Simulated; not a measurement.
# Sb2, revPBE: a self-consistent calculation at fixed positions

Program: an electronic-structure code (development build), plane waves with its own PAW datasets. The cell is a known structure type with other elements put in, at an estimated volume. It was generated, and needn't be a real material.

## Input

Lengths are in Å, energies in eV and positions fractional. Keys for the starting density, mixing and convergence are left out.

```yaml
crystal:
  lattice:
    - [1.91315, -3.741277, 0.0]
    - [1.91315, -1.381479, -3.476883]
    - [2.701574, 3.741277, 0.0]
  atoms:
    - { symbol: Sb, position: [0.452, 0.774, 0.678] }
    - { symbol: Sb, position: [0.548, 0.226, 0.322] }
kpoints:
  mp_grid: { grid: [6, 5, 5], shift: [0.0, 0.5, 0.0] }
magnetization:
  spin_polarized: false
scf:
  occupations: { method: fermi_dirac }
  lower_state_search: "off"
hamiltonian:
  pseudopotentials: { kind: paw }
  xc: revpbe
basis:
  ecutwfc: 420
```

## Result

- Free energy: -12981.1405 eV per cell, -6490.5702 eV per atom (its zero depends on the PAW datasets)
- Energy extrapolated to zero smearing: -12981.1358 eV per cell
- Valence electrons: 30
- k-points at the start of the run: 76
- Spin: not polarised

Electrons near each atom are the smooth valence density's integral over a sphere (radii in Å: Sb 1.40). The spheres may overlap, only waves up to 11 Å⁻¹ are summed, and the values aren't ionic charges.

| Atom | Electrons |
|---|---|
| Sb 1 | 13.13 |
| Sb 2 | 13.13 |

Long-wave Fourier components of the smooth valence density, as its integral over the cell times exp(-iG·r), in electrons:

| h k l | d, Å | Re | Im |
|---|---|---|---|
| 0 0 1 | 3.925 | -9.29 | 0.00 |
| 0 1 0 | 3.477 | 2.98 | 0.00 |
| 1 0 -1 | 3.477 | 2.97 | 0.00 |
| 1 1 0 | 3.477 | 2.97 | 0.00 |
| 0 1 1 | 3.096 | -17.4 | 0.00 |
| 1 1 -1 | 3.096 | -17.4 | 0.00 |
| 1 0 0 | 3.096 | -17.4 | 0.00 |
| 0 1 -1 | 2.289 | 11.2 | 0.00 |
| 1 0 -2 | 2.289 | 11.2 | 0.00 |
| 1 1 1 | 2.289 | 11.2 | 0.00 |
| 1 2 0 | 2.101 | 12.4 | 0.00 |
| 1 -1 -1 | 2.101 | 12.4 | 0.00 |
| 2 1 -1 | 2.101 | 12.4 | 0.00 |
| 0 1 2 | 1.977 | 7.88 | 0.00 |

This state isn't known to be the ground state.
